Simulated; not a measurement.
# H2, r2SCAN: a self-consistent calculation at fixed positions

Program: an electronic-structure code (development build), plane waves with its own PAW datasets. The system is an isolated atom, molecule or cluster in a periodic box.

## Input

Lengths are in Å, energies in eV and positions fractional. Keys for the starting density, mixing and convergence are left out.

```yaml
crystal:
  lattice:
    - [9.375896, 0.0, 0.0]
    - [0.0, 8.764739, 0.0]
    - [0.0, 0.0, 9.664264]
  atoms:
    - { symbol: H, position: [0.680836, 0.17899, 0.085887] }
    - { symbol: H, position: [0.634568, 0.232774, 0.085727] }
kpoints:
  mp_grid: { grid: [1, 1, 1], shift: [0.0, 0.0, 0.0] }
magnetization:
  spin_polarized: false
scf:
  occupations: { method: methfessel_paxton, width: 0.0227 }
  lower_state_search: "off"
hamiltonian:
  pseudopotentials: { kind: paw }
  xc: r2scan
basis:
  ecutwfc: 500
```

## Result

- Free energy: -31.6597 eV per cell, -15.8298 eV per atom (its zero depends on the PAW datasets)
- Energy extrapolated to zero smearing: -31.6597 eV per cell
- Valence electrons: 2
- k-points at the start of the run: 1
- Spin: not polarised

Electrons near each atom are the smooth valence density's integral over a sphere (radii in Å: H 0.66). The spheres may overlap, only waves up to 11 Å⁻¹ are summed, and the values aren't ionic charges.

| Atom | Electrons |
|---|---|
| H 1 | 0.90 |
| H 2 | 0.90 |

Long-wave Fourier components of the smooth valence density, as its integral over the cell times exp(-iG·r), in electrons:

| h k l | d, Å | Re | Im |
|---|---|---|---|
| 0 0 1 | 9.664 | 1.65 | -0.98 |
| 1 0 0 | 9.376 | -1.04 | 1.59 |
| 0 1 0 | 8.765 | 0.52 | -1.81 |
| 1 0 1 | 6.729 | -0.07 | 1.82 |
| 1 0 -1 | 6.729 | -1.64 | 0.80 |
| 0 1 1 | 6.492 | -0.47 | -1.75 |
| 0 1 -1 | 6.492 | 1.32 | -1.24 |
| 1 1 0 | 6.403 | 1.19 | 1.38 |
| 1 -1 0 | 6.403 | -1.69 | -0.53 |
| 1 1 1 | 5.338 | 1.66 | 0.55 |
| 1 1 -1 | 5.338 | 0.30 | 1.72 |
| 1 -1 1 | 5.338 | -1.66 | 0.40 |
| 1 -1 -1 | 5.338 | -1.13 | -1.27 |
| 0 0 2 | 4.832 | 0.80 | -1.50 |

This state isn't known to be the ground state.
